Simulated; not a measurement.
# GaHSnBa, r2SCAN: a self-consistent calculation at fixed positions

Program: an electronic-structure code (development build), plane waves with its own PAW datasets. The cell is a slab in vacuum. It was generated, and needn't be a real material.

## Input

Lengths are in Å, energies in eV and positions fractional. Keys for the starting density, mixing and convergence are left out.

```yaml
crystal:
  lattice:
    - [4.552754, 0.0, 0.0]
    - [2.246489, -6.660751, 0.0]
    - [0.0, 0.0, 15.147306]
  atoms:
    - { symbol: Ga, position: [0.552253, 0.460956, 0.072493] }
    - { symbol: H, position: [0.446866, 0.679851, 0.145323] }
    - { symbol: Sn, position: [0.145573, 0.267605, 0.114922] }
    - { symbol: Ba, position: [0.862121, 0.8478, 0.086287] }
kpoints:
  mp_grid: { grid: [4, 3, 1], shift: [0.5, 0.0, 0.0] }
magnetization:
  spin_polarized: false
scf:
  occupations: { method: fermi_dirac, width: 0.0409 }
  lower_state_search: "off"
hamiltonian:
  pseudopotentials: { kind: paw }
  xc: r2scan
basis:
  ecutwfc: 500
```

## Result

- Free energy: -15809.4963 eV per cell, -3952.3741 eV per atom (its zero depends on the PAW datasets)
- Energy extrapolated to zero smearing: -15809.4957 eV per cell
- Valence electrons: 38
- k-points at the start of the run: 6
- Spin: not polarised

Electrons near each atom are the smooth valence density's integral over a sphere (radii in Å: Ga 1.40, H 0.66, Sn 1.40, Ba 1.40). The spheres may overlap, only waves up to 11 Å⁻¹ are summed, and the values aren't ionic charges.

| Atom | Electrons |
|---|---|
| Ga 1 | 11.95 |
| H 2 | 0.64 |
| Sn 3 | 12.23 |
| Ba 4 | 7.31 |

Long-wave Fourier components of the smooth valence density, as the integral over the cell of the density times exp(-iG·r), in electrons:

| h k l | d, Å | Re | Im |
|---|---|---|---|
| 0 0 1 | 15.147 | 30.4 | -20.3 |
| 0 0 2 | 7.574 | 12.6 | -30.4 |
| 0 1 0 | 6.661 | -9.14 | -8.25 |
| 0 1 1 | 6.097 | -13.4 | -1.97 |
| 0 1 -1 | 6.097 | -2.53 | -10.1 |
| 0 0 3 | 5.049 | -5.31 | -27.3 |
| 0 1 2 | 5.002 | -12.7 | 5.95 |
| 0 1 -2 | 5.002 | 2.80 | -7.76 |
| 1 0 0 | 4.314 | -1.09 | -1.09 |
| 1 1 0 | 4.302 | 0.98 | -1.80 |
| 1 0 1 | 4.149 | -3.92 | -0.69 |
| 1 0 -1 | 4.149 | 0.20 | 0.95 |
| 1 1 1 | 4.138 | 0.28 | 0.46 |
| 1 1 -1 | 4.138 | 3.89 | -2.22 |

This state isn't known to be the ground state.
